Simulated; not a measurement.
# ReAg2Cl6Co2Cr4, r2SCAN: a self-consistent calculation at fixed positions

Program: an electronic-structure code (development build), plane waves with its own PAW datasets. The cell is a stack of two films. It was generated, and needn't be a real material.

## Input

Lengths are in Å, energies in eV and positions fractional. Keys for the starting density, mixing and convergence are left out.

```yaml
crystal:
  lattice:
    - [6.310583, -0.041974, -0.039774]
    - [3.118273, 5.492097, 0.0334]
    - [-0.068631, 0.104257, 10.821511]
  atoms:
    - { symbol: Re, position: [0.308666, 0.414411, 0.295935] }
    - { symbol: Ag, position: [0.927401, 0.141389, 0.448957] }
    - { symbol: Ag, position: [0.644805, 0.697008, 0.12313] }
    - { symbol: Cl, position: [0.10233, 0.215523, 0.204605] }
    - { symbol: Cl, position: [0.568471, 0.107561, 0.427248] }
    - { symbol: Cl, position: [0.521481, 0.274932, 0.080088] }
    - { symbol: Cl, position: [0.494062, 0.623064, 0.346662] }
    - { symbol: Cl, position: [0.051603, 0.729721, 0.158153] }
    - { symbol: Cl, position: [0.050103, 0.539879, 0.479094] }
    - { symbol: Co, position: [0.871559, 0.524995, 0.798468] }
    - { symbol: Co, position: [0.185603, 0.848454, 0.909725] }
    - { symbol: Cr, position: [0.379791, 0.014556, 0.660242] }
    - { symbol: Cr, position: [0.37436, 0.512119, 0.686053] }
    - { symbol: Cr, position: [0.865002, 0.011322, 0.660385] }
    - { symbol: Cr, position: [0.532315, 0.197598, 0.861749] }
kpoints:
  mp_grid: { grid: [3, 3, 2], shift: [0.5, 0.5, 0.5] }
magnetization:
  spin_polarized: false
scf:
  occupations: { method: fermi_dirac }
  lower_state_search: "off"
hamiltonian:
  pseudopotentials: { kind: paw }
  xc: r2scan
basis:
  ecutwfc: 500
```

## Result

- Free energy: -56363.9626 eV per cell, -3757.5975 eV per atom (its zero depends on the PAW datasets)
- Energy extrapolated to zero smearing: -56363.4500 eV per cell
- Valence electrons: 185
- k-points at the start of the run: 9
- Spin: not polarised

Electrons near each atom are the smooth valence density's integral over a sphere (radii in Å: Re 1.40, Ag 1.40, Cl 1.28, Co 1.39, Cr 1.40). The spheres may overlap, only waves up to 11 Å⁻¹ are summed, and the values aren't ionic charges.

| Atom | Electrons |
|---|---|
| Re 1 | 13.71 |
| Ag 2 | 17.98 |
| Ag 3 | 17.76 |
| Cl 4 | 6.23 |
| Cl 5 | 6.35 |
| Cl 6 | 6.22 |
| Cl 7 | 6.34 |
| Cl 8 | 6.27 |
| Cl 9 | 6.18 |
| Co 10 | 15.72 |
| Co 11 | 15.75 |
| Cr 12 | 12.61 |
| Cr 13 | 12.69 |
| Cr 14 | 12.74 |
| Cr 15 | 12.82 |

Long-wave Fourier components of the smooth valence density, as its integral over the cell times exp(-iG·r), in electrons:

| h k l | d, Å | Re | Im |
|---|---|---|---|
| 0 0 1 | 10.819 | -5.35 | 13.5 |
| 0 1 0 | 5.512 | -1.25 | -4.85 |
| 1 0 0 | 5.508 | -5.29 | -3.48 |
| 1 1 0 | 5.445 | 10.8 | 9.71 |
| 0 0 2 | 5.410 | -21.0 | 2.21 |
| 0 1 1 | 4.950 | -10.2 | 39.7 |
| 1 0 -1 | 4.949 | -13.0 | -2.31 |
| 0 1 -1 | 4.874 | -10.4 | 10.8 |
| 1 0 1 | 4.868 | -14.2 | 2.23 |
| 1 1 -1 | 4.867 | -3.78 | -12.1 |
| 1 1 1 | 4.862 | -14.3 | -1.77 |
| 1 0 -2 | 3.899 | 2.57 | -4.83 |
| 0 1 2 | 3.898 | 42.5 | -5.87 |
| 1 1 -2 | 3.840 | 24.0 | -19.3 |

This state isn't known to be the ground state.
